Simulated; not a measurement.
# HfGa2, r2SCAN: a self-consistent calculation at fixed positions

Program: an electronic-structure code (development build), plane waves with its own PAW datasets. The cell is a known structure type with other elements put in, at an estimated volume. It was generated, and needn't be a real material.

## Input

Lengths are in Å, energies in eV and positions fractional. Keys for the starting density, mixing and convergence are left out.

```yaml
crystal:
  lattice:
    - [2.180931, 3.777479, 0.0]
    - [-2.180931, 3.777479, 0.0]
    - [0.0, 0.0, 3.600612]
  atoms:
    - { symbol: Hf, position: [0.0, 0.0, 0.0] }
    - { symbol: Ga, position: [0.3333, 0.3334, 0.5] }
    - { symbol: Ga, position: [0.6666, 0.6667, 0.5] }
kpoints:
  mp_grid: { grid: [5, 5, 5], shift: [0.0, 0.0, 0.5] }
magnetization:
  spin_polarized: false
scf:
  occupations: { method: fermi_dirac }
  lower_state_search: "off"
hamiltonian:
  pseudopotentials: { kind: paw }
  xc: r2scan
basis:
  ecutwfc: 500
```

## Result

- Free energy: -23314.3093 eV per cell, -7771.4364 eV per atom (its zero depends on the PAW datasets)
- Energy extrapolated to zero smearing: -23314.2926 eV per cell
- Valence electrons: 52
- k-points at the start of the run: 27
- Spin: not polarised

Electrons near each atom are the smooth valence density's integral over a sphere (radii in Å: Hf 1.40, Ga 1.40). The spheres may overlap, only waves up to 11 Å⁻¹ are summed, and the values aren't ionic charges.

| Atom | Electrons |
|---|---|
| Hf 1 | 23.77 |
| Ga 2 | 12.22 |
| Ga 3 | 12.22 |

Long-wave Fourier components of the smooth valence density, as its integral over the cell times exp(-iG·r), in electrons:

| h k l | d, Å | Re | Im |
|---|---|---|---|
| 1 0 0 | 3.777 | 9.53 | 0.00 |
| 0 1 0 | 3.777 | 9.53 | 0.00 |
| 1 1 0 | 3.777 | 9.53 | 0.00 |
| 0 0 1 | 3.601 | -0.68 | 0.00 |
| 0 1 1 | 2.606 | 23.9 | 0.00 |
| 0 1 -1 | 2.606 | 23.9 | 0.00 |
| 1 0 1 | 2.606 | 23.9 | 0.00 |
| 1 0 -1 | 2.606 | 23.9 | 0.00 |
| 1 1 1 | 2.606 | 23.9 | 0.00 |
| 1 1 -1 | 2.606 | 23.9 | 0.00 |
| 1 -1 0 | 2.181 | 28.1 | 0.01 |
| 2 1 0 | 2.181 | 28.1 | 0.00 |
| 1 2 0 | 2.181 | 28.1 | 0.00 |
| 2 0 0 | 1.889 | 4.84 | 0.00 |

This state isn't known to be the ground state.
